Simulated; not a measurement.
# SbCl5, PBE: a self-consistent calculation at fixed positions

Program: an electronic-structure code (development build), plane waves with its own PAW datasets. The system is an isolated atom, molecule or cluster in a periodic box.

## Input

Lengths are in Å, energies in eV and positions fractional. Keys for the starting density, mixing and convergence are left out.

```yaml
crystal:
  lattice:
    - [15.421829, 0.0, 0.0]
    - [0.0, 15.421829, 0.0]
    - [0.0, 0.0, 15.421829]
  atoms:
    - { symbol: Sb, position: [0.5, 0.5, 0.5] }
    - { symbol: Cl, position: [0.647887965, 0.5, 0.5] }
    - { symbol: Cl, position: [0.426056017, 0.628074735, 0.5] }
    - { symbol: Cl, position: [0.426056017, 0.371925265, 0.5] }
    - { symbol: Cl, position: [0.5, 0.5, 0.647887965] }
    - { symbol: Cl, position: [0.5, 0.5, 0.352112035] }
kpoints:
  mp_grid: { grid: [1, 1, 1], shift: [0.0, 0.0, 0.0] }
magnetization:
  spin_polarized: false
scf:
  occupations: { method: fermi_dirac }
  lower_state_search: "off"
hamiltonian:
  pseudopotentials: { kind: paw }
  xc: pbe
basis:
  ecutwfc: 420
```

## Result

- Free energy: -11885.5979 eV per cell, -1980.9330 eV per atom (its zero depends on the PAW datasets)
- Energy extrapolated to zero smearing: -11885.5979 eV per cell
- Valence electrons: 50
- k-points at the start of the run: 1
- Spin: not polarised

Electrons near each atom are the smooth valence density's integral over a sphere (radii in Å: Sb 1.40, Cl 1.28). The spheres may overlap, only waves up to 11 Å⁻¹ are summed, and the values aren't ionic charges.

| Atom | Electrons |
|---|---|
| Sb 1 | 13.45 |
| Cl 2 | 6.22 |
| Cl 3 | 6.22 |
| Cl 4 | 6.22 |
| Cl 5 | 6.25 |
| Cl 6 | 6.25 |

Long-wave Fourier components of the smooth valence density, as its integral over the cell times exp(-iG·r), in electrons:

| h k l | d, Å | Re | Im |
|---|---|---|---|
| 0 0 1 | 15.422 | -43.1 | 0.00 |
| 0 1 0 | 15.422 | -44.5 | 0.00 |
| 1 0 0 | 15.422 | -44.5 | -0.64 |
| 0 1 1 | 10.905 | 37.9 | 0.00 |
| 0 1 -1 | 10.905 | 37.9 | 0.00 |
| 1 0 1 | 10.905 | 37.9 | 0.62 |
| 1 0 -1 | 10.905 | 37.9 | 0.62 |
| 1 1 0 | 10.905 | 39.6 | -1.18 |
| 1 -1 0 | 10.905 | 39.6 | -1.18 |
| 1 1 1 | 8.904 | -33.3 | 1.15 |
| 1 1 -1 | 8.904 | -33.3 | 1.15 |
| 1 -1 1 | 8.904 | -33.3 | 1.15 |
| 1 -1 -1 | 8.904 | -33.3 | 1.15 |
| 0 0 2 | 7.711 | 28.5 | 0.00 |

This state isn't known to be the ground state.
